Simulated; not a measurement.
# Al8Sn4, a composed functional: a self-consistent calculation at fixed positions

Program: an electronic-structure code (development build), plane waves with its own PAW datasets. The cell is a known structure type with other elements put in, then strained and with its atoms displaced. It was generated, and needn't be a real material.

## Input

Lengths are in Å, energies in eV and positions fractional. Keys for the starting density, mixing and convergence are left out.

```yaml
crystal:
  lattice:
    - [6.84245, -0.081712, -0.166773]
    - [-0.05272, 4.461698, 0.018961]
    - [-0.199559, 0.035165, 8.287358]
  atoms:
    - { symbol: Al, position: [0.001076, 0.290037, 0.690266] }
    - { symbol: Al, position: [0.498173, 0.771649, 0.184414] }
    - { symbol: Al, position: [0.542646, 0.282005, 0.797594] }
    - { symbol: Al, position: [0.970956, 0.742547, 0.282094] }
    - { symbol: Sn, position: [0.238248, 0.279186, 0.423008] }
    - { symbol: Sn, position: [0.248826, 0.737372, 0.904173] }
    - { symbol: Sn, position: [0.736141, 0.26823, 0.122283] }
    - { symbol: Sn, position: [0.748623, 0.726464, 0.584458] }
    - { symbol: Al, position: [0.17945, 0.22066, 0.056396] }
    - { symbol: Al, position: [0.380142, 0.750233, 0.578162] }
    - { symbol: Al, position: [0.651087, 0.178741, 0.410552] }
    - { symbol: Al, position: [0.851319, 0.746217, 0.933815] }
kpoints:
  mp_grid: { grid: [3, 4, 2], shift: [0.5, 0.5, 0.0] }
magnetization:
  spin_polarized: false
scf:
  occupations: { method: fermi_dirac }
  lower_state_search: "off"
hamiltonian:
  pseudopotentials: { kind: paw }
  xc: { exchange: { b88: 0.73, slater: 0.27 }, correlation: vwn5 }
basis:
  ecutwfc: 420
```

## Result

- Free energy: -28501.1000 eV per cell, -2375.0917 eV per atom (its zero depends on the PAW datasets)
- Energy extrapolated to zero smearing: -28501.0162 eV per cell
- Valence electrons: 80
- k-points at the start of the run: 12
- Spin: not polarised

Electrons near each atom are the smooth valence density's integral over a sphere (radii in Å: Al 1.40, Sn 1.40). The spheres may overlap, only waves up to 11 Å⁻¹ are summed, and the values aren't ionic charges.

| Atom | Electrons |
|---|---|
| Al 1 | 1.90 |
| Al 2 | 1.96 |
| Al 3 | 1.85 |
| Al 4 | 1.87 |
| Sn 5 | 12.41 |
| Sn 6 | 12.50 |
| Sn 7 | 12.52 |
| Sn 8 | 12.55 |
| Al 9 | 2.01 |
| Al 10 | 2.14 |
| Al 11 | 2.21 |
| Al 12 | 1.99 |

Long-wave Fourier components of the smooth valence density, as its integral over the cell times exp(-iG·r), in electrons:

| h k l | d, Å | Re | Im |
|---|---|---|---|
| 0 0 1 | 8.280 | -2.04 | -1.17 |
| 1 0 0 | 6.835 | -0.78 | 1.00 |
| 1 0 -1 | 5.401 | -3.19 | -1.64 |
| 1 0 1 | 5.150 | 3.54 | -0.92 |
| 0 1 0 | 4.461 | -5.24 | 0.34 |
| 0 0 2 | 4.140 | 14.0 | -1.56 |
| 0 1 1 | 3.940 | -18.6 | 0.91 |
| 0 1 -1 | 3.915 | 21.1 | 1.90 |
| 1 -1 0 | 3.776 | -0.46 | 0.08 |
| 1 1 0 | 3.696 | -0.47 | 0.14 |
| 1 0 -2 | 3.619 | -31.5 | -6.02 |
| 1 -1 -1 | 3.480 | -27.3 | -4.03 |
| 1 0 2 | 3.468 | 31.3 | -2.59 |
| 2 0 0 | 3.417 | -34.0 | -3.14 |

This state isn't known to be the ground state.
